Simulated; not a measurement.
# Zn6As4, a composed functional: a self-consistent calculation at fixed positions

Program: an electronic-structure code (development build), plane waves with its own PAW datasets. The cell is strained, with displaced atoms. It was generated, and needn't be a real material.

## Input

Lengths are in Å, energies in eV and positions fractional. Keys for the starting density, mixing and convergence are left out.

```yaml
crystal:
  lattice:
    - [5.671913, -0.019932, 0.061955]
    - [-0.019932, 5.675598, 0.097859]
    - [0.061955, 0.097859, 5.742145]
  atoms:
    - { symbol: Zn, position: [0.016131, 0.505255, 0.492692] }
    - { symbol: Zn, position: [0.010739, 0.508492, 0.982472] }
    - { symbol: Zn, position: [0.508546, 0.995172, 0.490241] }
    - { symbol: Zn, position: [0.979662, 0.01858, 0.519275] }
    - { symbol: Zn, position: [0.51569, 0.002712, 0.996187] }
    - { symbol: Zn, position: [0.506135, 0.481829, 0.013491] }
    - { symbol: As, position: [0.255878, 0.243498, 0.265742] }
    - { symbol: As, position: [0.254052, 0.760717, 0.756681] }
    - { symbol: As, position: [0.744911, 0.75722, 0.254975] }
    - { symbol: As, position: [0.733944, 0.263988, 0.744656] }
kpoints:
  mp_grid: { grid: [3, 3, 3], shift: [0.0, 0.0, 0.5] }
magnetization:
  spin_polarized: false
scf:
  occupations: { method: fermi_dirac, width: 0.0843 }
  lower_state_search: "off"
hamiltonian:
  pseudopotentials: { kind: paw }
  xc: { exchange: b88, correlation: pbe }
basis:
  ecutwfc: 420
```

## Result

- Free energy: -39435.3447 eV per cell, -3943.5345 eV per atom (its zero depends on the PAW datasets)
- Energy extrapolated to zero smearing: -39435.3211 eV per cell
- Valence electrons: 132
- k-points at the start of the run: 14
- Spin: not polarised

Electrons near each atom are the smooth valence density's integral over a sphere (radii in Å: Zn 1.40, As 1.40). The spheres may overlap, only waves up to 11 Å⁻¹ are summed, and the values aren't ionic charges.

| Atom | Electrons |
|---|---|
| Zn 1 | 11.37 |
| Zn 2 | 11.34 |
| Zn 3 | 11.54 |
| Zn 4 | 11.45 |
| Zn 5 | 11.45 |
| Zn 6 | 11.44 |
| As 7 | 14.36 |
| As 8 | 14.34 |
| As 9 | 14.31 |
| As 10 | 14.40 |

Long-wave Fourier components of the smooth valence density, as its integral over the cell times exp(-iG·r), in electrons:

| h k l | d, Å | Re | Im |
|---|---|---|---|
| 0 0 1 | 5.739 | -1.61 | 0.72 |
| 0 1 0 | 5.673 | 0.89 | -1.36 |
| 1 0 0 | 5.671 | -2.67 | 1.51 |
| 0 1 1 | 4.106 | -18.8 | 1.17 |
| 1 0 1 | 4.079 | -18.8 | 2.10 |
| 1 -1 0 | 4.026 | -19.2 | 0.55 |
| 1 1 0 | 3.995 | -18.8 | 3.77 |
| 1 0 -1 | 3.990 | -18.7 | -2.43 |
| 0 1 -1 | 3.967 | -18.7 | 1.71 |
| 1 1 1 | 3.342 | 2.51 | 44.4 |
| 1 -1 -1 | 3.310 | -3.42 | 38.7 |
| 1 -1 1 | 3.282 | 0.84 | -46.2 |
| 1 1 -1 | 3.220 | 0.65 | -41.0 |
| 0 0 2 | 2.869 | 9.74 | 3.31 |

This state isn't known to be the ground state.
